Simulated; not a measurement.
# Os2Sb4, RPBE: a self-consistent calculation at fixed positions

Program: an electronic-structure code (development build), plane waves with its own PAW datasets. The cell matches entry 4340967 of the Crystallography Open Database, at 0.969 times its volume per atom.

## Input

Lengths are in Å, energies in eV and positions fractional. Keys for the starting density, mixing and convergence are left out.

```yaml
crystal:
  lattice:
    - [5.87575063, 0.0, 0.0]
    - [0.0, 6.62579172, 0.0]
    - [0.0, 0.0, 3.17075417]
  atoms:
    - { symbol: Os, position: [0.0, 0.0, 0.0] }
    - { symbol: Os, position: [0.5, 0.5, 0.5] }
    - { symbol: Sb, position: [0.18045, 0.35889, 0.0] }
    - { symbol: Sb, position: [0.81955, 0.64111, 0.0] }
    - { symbol: Sb, position: [0.68045, 0.14111, 0.5] }
    - { symbol: Sb, position: [0.31955, 0.85889, 0.5] }
kpoints:
  mp_grid: { grid: [3, 3, 6], shift: [0.0, 0.0, 0.5] }
magnetization:
  spin_polarized: false
scf:
  occupations: { method: cold, width: 0.0265 }
  lower_state_search: "off"
hamiltonian:
  pseudopotentials: { kind: paw }
  xc: rpbe
basis:
  ecutwfc: 420
```

## Result

- Free energy: -48767.5906 eV per cell, -8127.9318 eV per atom (its zero depends on the PAW datasets)
- Energy extrapolated to zero smearing: -48767.5906 eV per cell
- Valence electrons: 92
- k-points at the start of the run: 12
- Spin: not polarised

Electrons near each atom are the smooth valence density's integral over a sphere (radii in Å: Os 1.40, Sb 1.40). The spheres may overlap, only waves up to 11 Å⁻¹ are summed, and the values aren't ionic charges.

| Atom | Electrons |
|---|---|
| Os 1 | 15.09 |
| Os 2 | 15.09 |
| Sb 3 | 13.33 |
| Sb 4 | 13.33 |
| Sb 5 | 13.33 |
| Sb 6 | 13.33 |

Long-wave Fourier components of the smooth valence density, as its integral over the cell times exp(-iG·r), in electrons:

| h k l | d, Å | Re | Im |
|---|---|---|---|
| 1 1 0 | 4.396 | 12.2 | 0.00 |
| 1 -1 0 | 4.396 | 12.2 | 0.00 |
| 0 2 0 | 3.313 | 12.3 | 0.00 |
| 2 0 0 | 2.938 | -4.55 | 0.00 |
| 1 2 0 | 2.886 | 30.3 | 0.00 |
| 1 -2 0 | 2.886 | -30.3 | 0.00 |
| 0 1 1 | 2.860 | -4.18 | 0.00 |
| 0 1 -1 | 2.860 | -4.18 | 0.00 |
| 1 0 1 | 2.790 | 31.2 | 0.00 |
| 1 0 -1 | 2.790 | 31.2 | 0.00 |
| 2 1 0 | 2.686 | -19.1 | 0.00 |
| 2 -1 0 | 2.686 | 19.1 | 0.00 |
| 1 1 1 | 2.572 | -21.7 | 0.00 |
| 1 1 -1 | 2.572 | -21.7 | 0.00 |

This state isn't known to be the ground state.
